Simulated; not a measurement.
# O6CoPbSr2, PBE with spin-orbit coupling: a self-consistent calculation at fixed positions

Program: an electronic-structure code (development build), plane waves with its own PAW datasets. The cell is a crystal's, with a point defect. It was generated, and needn't be a real material.

## Input

Lengths are in Å, energies in eV and positions fractional. Keys for the starting density, mixing and convergence are left out.

```yaml
crystal:
  lattice:
    - [0.002618, 5.731798, -0.003789]
    - [5.735211, 0.002618, 0.005991]
    - [2.864632, 2.869916, -4.080401]
  atoms:
    - { symbol: O, position: [0.258751, 0.307581, 0.961328] }
    - { symbol: O, position: [0.25708, 0.725078, 0.000978] }
    - { symbol: O, position: [0.763127, 0.717732, 0.996392] }
    - { symbol: O, position: [0.72003, 0.189427, 0.024551] }
    - { symbol: Co, position: [0.020417, 0.038021, 0.962769] }
    - { symbol: Pb, position: [0.445285, 0.498346, 0.019995] }
    - { symbol: Sr, position: [0.742168, 0.264662, 0.488158] }
    - { symbol: Sr, position: [0.248334, 0.801647, 0.504821] }
    - { symbol: O, position: [0.255424, 0.291446, 0.475053] }
    - { symbol: O, position: [0.698032, 0.739887, 0.530854] }
kpoints:
  mp_grid: { grid: [4, 4, 5], shift: [0.0, 0.5, 0.5] }
magnetization:
  noncollinear: true
  spin_orbit: true
scf:
  occupations: { method: fermi_dirac }
hamiltonian:
  pseudopotentials: { kind: paw_fr }
  xc: pbe
total_charge: -1
basis:
  ecutwfc: 420
```

## Result

- Free energy: -27549.9746 eV per cell, -2754.9975 eV per atom (its zero depends on the PAW datasets)
- Energy extrapolated to zero smearing: -27549.9212 eV per cell
- Valence electrons: 88
- k-points at the start of the run: 40
- Spin: spinor wavefunctions, with every site's spin moment under 0.01 μB

Electrons near each atom are the smooth valence density's integral over a sphere (radii in Å: O 0.95, Co 1.39, Pb 1.40, Sr 1.40). The spheres may overlap, only waves up to 11 Å⁻¹ are summed, and the values aren't ionic charges.

| Atom | Electrons |
|---|---|
| O 1 | 5.87 |
| O 2 | 5.98 |
| O 3 | 5.64 |
| O 4 | 5.64 |
| Co 5 | 16.76 |
| Pb 6 | 14.10 |
| Sr 7 | 8.03 |
| Sr 8 | 8.09 |
| O 9 | 5.80 |
| O 10 | 5.68 |

Long-wave Fourier components of the smooth valence density, as its integral over the cell times exp(-iG·r), in electrons:

| h k l | d, Å | Re | Im |
|---|---|---|---|
| 0 1 0 | 4.697 | 1.87 | -3.05 |
| 1 0 1 | 4.694 | 6.48 | -0.48 |
| 0 1 1 | 4.688 | 0.54 | 1.49 |
| 1 0 0 | 4.688 | 1.51 | -5.61 |
| 0 0 1 | 4.082 | 21.2 | 2.55 |
| 1 1 1 | 4.056 | 21.1 | 5.33 |
| 1 -1 0 | 4.052 | 20.8 | 6.37 |
| 1 -1 1 | 2.879 | 17.9 | 9.45 |
| 1 1 0 | 2.878 | 18.0 | 0.24 |
| 1 1 2 | 2.876 | 18.7 | 1.22 |
| 1 -1 -1 | 2.872 | 18.4 | 1.17 |
| 0 2 1 | 2.868 | 19.4 | -12.5 |
| 2 0 1 | 2.866 | 17.8 | 5.96 |
| 0 1 -1 | 2.460 | 4.59 | -4.91 |

A later search on this cell and these settings reached a state 17 meV per atom lower, so the state above isn't the ground state.
